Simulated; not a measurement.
# MgRh6As4, PBEsol: a self-consistent calculation at fixed positions

Program: an electronic-structure code (development build), plane waves with its own PAW datasets. The cell is strained, with displaced atoms. It was generated, and needn't be a real material.

## Input

Lengths are in Å, energies in eV and positions fractional. Keys for the starting density, mixing and convergence are left out.

```yaml
crystal:
  lattice:
    - [3.556368, 6.268542, -0.229944]
    - [-3.736502, 6.372543, -0.130979]
    - [-0.049163, -0.103516, 3.68126]
  atoms:
    - { symbol: Mg, position: [0.002659, 0.993835, 0.977375] }
    - { symbol: Rh, position: [0.534261, 0.92659, 0.011846] }
    - { symbol: Rh, position: [0.939057, 0.523944, 0.011842] }
    - { symbol: Rh, position: [0.533193, 0.533148, 0.986755] }
    - { symbol: Rh, position: [0.190024, 0.619914, 0.494788] }
    - { symbol: Rh, position: [0.60805, 0.196697, 0.499933] }
    - { symbol: Rh, position: [0.202997, 0.195739, 0.497165] }
    - { symbol: As, position: [0.341957, 0.323702, 0.999889] }
    - { symbol: As, position: [0.804358, 0.378106, 0.500083] }
    - { symbol: As, position: [0.378591, 0.807471, 0.479157] }
    - { symbol: As, position: [0.815325, 0.803815, 0.48934] }
kpoints:
  mp_grid: { grid: [3, 3, 5], shift: [0.0, 0.0, 0.5] }
magnetization:
  spin_polarized: true
scf:
  occupations: { method: gaussian, width: 0.0273 }
hamiltonian:
  pseudopotentials: { kind: paw }
  xc: pbesol
basis:
  ecutwfc: 420
```

## Result

- Free energy: -59202.1916 eV per cell, -5382.0174 eV per atom (its zero depends on the PAW datasets)
- Energy extrapolated to zero smearing: -59202.1900 eV per cell
- Valence electrons: 172
- k-points at the start of the run: 23
- Spin: collinear, with every site's spin moment under 0.01 μB

Electrons near each atom are the smooth valence density's integral over a sphere (radii in Å: Mg 1.40, Rh 1.40, As 1.40). The spheres may overlap, only waves up to 11 Å⁻¹ are summed, and the values aren't ionic charges.

| Atom | Electrons |
|---|---|
| Mg 1 | 8.81 |
| Rh 2 | 16.45 |
| Rh 3 | 16.43 |
| Rh 4 | 16.47 |
| Rh 5 | 16.48 |
| Rh 6 | 16.49 |
| Rh 7 | 16.45 |
| As 8 | 14.64 |
| As 9 | 14.47 |
| As 10 | 14.47 |
| As 11 | 14.48 |

Long-wave Fourier components of the smooth valence density, as its integral over the cell times exp(-iG·r), in electrons:

| h k l | d, Å | Re | Im |
|---|---|---|---|
| 0 1 0 | 6.394 | -14.9 | -1.80 |
| 1 1 0 | 6.311 | -14.0 | 2.35 |
| 1 0 0 | 6.232 | -15.6 | -2.73 |
| 1 2 0 | 3.692 | -6.57 | 2.40 |
| 0 0 1 | 3.676 | -14.9 | -2.57 |
| 1 -1 0 | 3.644 | -7.45 | -3.09 |
| 2 1 0 | 3.598 | -6.34 | 1.79 |
| 1 1 -1 | 3.258 | -8.88 | -6.87 |
| 1 0 -1 | 3.241 | -8.55 | 1.43 |
| 0 2 0 | 3.197 | -3.67 | 8.37 |
| 0 1 -1 | 3.193 | -10.7 | 1.61 |
| 0 1 1 | 3.181 | -6.15 | 0.94 |
| 2 2 0 | 3.155 | 2.69 | -6.68 |
| 2 0 0 | 3.116 | 1.69 | 7.32 |

This state isn't known to be the ground state.
